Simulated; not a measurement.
# K2Yb2Si2Se8, a composed functional: a self-consistent calculation at fixed positions

Program: an electronic-structure code (development build), plane waves with its own PAW datasets. The cell is a known structure type with other elements put in, then strained and with its atoms displaced. It was generated, and needn't be a real material.

## Input

Lengths are in Å, energies in eV and positions fractional. Keys for the starting density, mixing and convergence are left out.

```yaml
crystal:
  lattice:
    - [6.496671, -0.002866, -0.007636]
    - [-0.002976, 6.702313, 0.016338]
    - [-2.747071, 0.021509, 8.329458]
  atoms:
    - { symbol: K, position: [0.273065, 0.197771, 0.057547] }
    - { symbol: K, position: [0.738697, 0.697457, 0.947652] }
    - { symbol: Yb, position: [0.22579, 0.168448, 0.553673] }
    - { symbol: Yb, position: [0.766792, 0.686448, 0.45925] }
    - { symbol: Si, position: [0.219015, 0.688022, 0.337374] }
    - { symbol: Si, position: [0.788998, 0.203827, 0.677842] }
    - { symbol: Se, position: [0.021767, 0.435934, 0.295322] }
    - { symbol: Se, position: [0.98487, 0.936016, 0.69879] }
    - { symbol: Se, position: [0.973256, 0.93979, 0.286325] }
    - { symbol: Se, position: [0.037851, 0.43786, 0.717489] }
    - { symbol: Se, position: [0.574023, 0.210666, 0.828578] }
    - { symbol: Se, position: [0.420466, 0.696981, 0.165804] }
    - { symbol: Se, position: [0.427491, 0.768432, 0.574724] }
    - { symbol: Se, position: [0.583034, 0.256872, 0.432031] }
kpoints:
  mp_grid: { grid: [3, 3, 2], shift: [0.0, 0.5, 0.5] }
magnetization:
  spin_polarized: false
scf:
  occupations: { method: fermi_dirac }
  lower_state_search: "off"
hamiltonian:
  pseudopotentials: { kind: paw }
  xc:
    exchange: { pbe: { weight: 1.0, kappa: 0.468, mu: 0.25 } }
    correlation: pbesol
basis:
  ecutwfc: 420
```

## Result

- Free energy: -75883.5596 eV per cell, -5420.2543 eV per atom (its zero depends on the PAW datasets)
- Energy extrapolated to zero smearing: -75883.3075 eV per cell
- Valence electrons: 202
- k-points at the start of the run: 9
- Spin: not polarised

Electrons near each atom are the smooth valence density's integral over a sphere (radii in Å: K 1.40, Yb 1.40, Si 1.40, Se 1.40). The spheres may overlap, only waves up to 11 Å⁻¹ are summed, and the values aren't ionic charges.

| Atom | Electrons |
|---|---|
| K 1 | 7.83 |
| K 2 | 7.83 |
| Yb 3 | 22.07 |
| Yb 4 | 22.05 |
| Si 5 | 4.17 |
| Si 6 | 4.19 |
| Se 7 | 15.30 |
| Se 8 | 15.30 |
| Se 9 | 15.18 |
| Se 10 | 15.24 |
| Se 11 | 15.20 |
| Se 12 | 15.11 |
| Se 13 | 15.26 |
| Se 14 | 15.20 |

Long-wave Fourier components of the smooth valence density, as its integral over the cell times exp(-iG·r), in electrons:

| h k l | d, Å | Re | Im |
|---|---|---|---|
| 0 0 1 | 8.326 | -58.9 | 2.38 |
| 0 1 0 | 6.702 | 1.84 | 0.36 |
| 1 0 0 | 6.167 | 11.0 | -1.04 |
| 1 0 -1 | 5.926 | -10.6 | -0.84 |
| 0 1 1 | 5.233 | 17.5 | 11.2 |
| 0 1 -1 | 5.208 | -25.5 | -13.6 |
| 1 1 0 | 4.540 | -21.6 | -9.86 |
| 1 -1 0 | 4.537 | 23.3 | -9.38 |
| 1 -1 -1 | 4.446 | -24.4 | 16.5 |
| 1 1 -1 | 4.434 | 20.6 | 20.2 |
| 1 0 1 | 4.346 | -9.99 | -1.68 |
| 0 0 2 | 4.163 | -2.79 | -4.10 |
| 1 0 -2 | 4.099 | 2.29 | 3.44 |
| 1 1 1 | 3.651 | 9.38 | 5.92 |

This state isn't known to be the ground state.
